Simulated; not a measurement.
# Se, r2SCAN: a self-consistent calculation at fixed positions

Program: an electronic-structure code (development build), plane waves with its own PAW datasets. The system is an isolated atom, molecule or cluster in a periodic box.

## Input

Lengths are in Å, energies in eV and positions fractional. Keys for the starting density, mixing and convergence are left out.

```yaml
crystal:
  lattice:
    - [10.12714, 0.0, 0.0]
    - [0.0, 10.029357, 0.0]
    - [0.0, 0.0, 8.840984]
  atoms:
    - { symbol: Se, position: [0.550859, 0.130008, 0.56873] }
kpoints:
  mp_grid: { grid: [1, 1, 1], shift: [0.0, 0.0, 0.0] }
magnetization:
  spin_polarized: false
scf:
  occupations: { method: fermi_dirac }
  lower_state_search: "off"
hamiltonian:
  pseudopotentials: { kind: paw }
  xc: r2scan
basis:
  ecutwfc: 500
```

## Result

- Free energy: -5474.6279 eV per cell, -5474.6279 eV per atom (its zero depends on the PAW datasets)
- Energy extrapolated to zero smearing: -5474.4369 eV per cell
- Valence electrons: 16
- k-points at the start of the run: 1
- Spin: not polarised

Electrons near each atom are the smooth valence density's integral over a sphere (radii in Å: Se 1.40). The spheres may overlap, only waves up to 11 Å⁻¹ are summed, and the values aren't ionic charges.

| Atom | Electrons |
|---|---|
| Se 1 | 14.47 |

Long-wave Fourier components of the smooth valence density, as its integral over the cell times exp(-iG·r), in electrons:

| h k l | d, Å | Re | Im |
|---|---|---|---|
| 1 0 0 | 10.127 | -14.6 | 4.81 |
| 0 1 0 | 10.029 | 10.5 | -11.2 |
| 0 0 1 | 8.841 | -13.8 | 6.34 |
| 1 1 0 | 7.126 | -6.19 | 13.3 |
| 1 -1 0 | 7.126 | -12.9 | -7.02 |
| 1 0 1 | 6.660 | 10.6 | -9.93 |
| 1 0 -1 | 6.660 | 14.5 | 1.63 |
| 0 1 1 | 6.632 | -4.60 | 13.8 |
| 0 1 -1 | 6.632 | -13.5 | 5.45 |
| 1 1 1 | 5.548 | 0.04 | -14.0 |
| 1 1 -1 | 5.548 | 10.7 | -9.06 |
| 1 -1 1 | 5.548 | 14.0 | 0.92 |
| 1 -1 -1 | 5.548 | 8.37 | 11.2 |
| 2 0 0 | 5.064 | 10.9 | -8.13 |

This state isn't known to be the ground state.
